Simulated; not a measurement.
# CsAs, a composed functional: a self-consistent calculation at fixed positions

Program: an electronic-structure code (development build), plane waves with its own PAW datasets. The cell is a known structure type with other elements put in, then strained and with its atoms displaced. It was generated, and needn't be a real material.

## Input

Lengths are in Å, energies in eV and positions fractional. Keys for the starting density, mixing and convergence are left out.

```yaml
crystal:
  lattice:
    - [0.10714, 3.281369, 3.414285]
    - [3.389552, 0.071158, 3.450267]
    - [3.395921, 3.32372, 0.064789]
  atoms:
    - { symbol: Cs, position: [0.472946, 0.5357, 0.492548] }
    - { symbol: As, position: [0.997637, 0.948493, 0.015401] }
kpoints:
  mp_grid: { grid: [5, 5, 5], shift: [0.0, 0.0, 0.0] }
magnetization:
  spin_polarized: false
scf:
  occupations: { method: fermi_dirac }
  lower_state_search: "off"
hamiltonian:
  pseudopotentials: { kind: paw }
  xc: { exchange: { rpbe: 0.17, pbe: 0.83 }, correlation: pbe }
basis:
  ecutwfc: 420
```

## Result

- Free energy: -10528.0166 eV per cell, -5264.0083 eV per atom (its zero depends on the PAW datasets)
- Energy extrapolated to zero smearing: -10527.9393 eV per cell
- Valence electrons: 24
- k-points at the start of the run: 63
- Spin: not polarised

Electrons near each atom are the smooth valence density's integral over a sphere (radii in Å: Cs 1.40, As 1.40). The spheres may overlap, only waves up to 11 Å⁻¹ are summed, and the values aren't ionic charges.

| Atom | Electrons |
|---|---|
| Cs 1 | 6.72 |
| As 2 | 13.79 |

Long-wave Fourier components of the smooth valence density, as its integral over the cell times exp(-iG·r), in electrons:

| h k l | d, Å | Re | Im |
|---|---|---|---|
| 1 1 1 | 3.943 | 6.78 | 2.83 |
| 0 0 1 | 3.845 | 7.07 | -1.32 |
| 0 1 0 | 3.830 | 6.61 | 4.64 |
| 1 0 0 | 3.778 | 7.18 | -0.56 |
| 1 1 0 | 3.399 | 13.9 | 3.41 |
| 0 1 1 | 3.337 | 14.0 | 1.79 |
| 1 0 1 | 3.265 | 14.0 | -0.13 |
| 1 2 1 | 2.417 | 8.73 | 4.18 |
| 1 1 2 | 2.375 | 9.81 | 1.27 |
| 2 1 1 | 2.364 | 9.54 | 2.36 |
| 1 0 -1 | 2.346 | 9.67 | 1.10 |
| 0 1 -1 | 2.345 | 8.94 | 3.00 |
| 1 -1 0 | 2.295 | 8.97 | -1.98 |
| 2 2 1 | 2.067 | 5.35 | 4.08 |

This state isn't known to be the ground state.
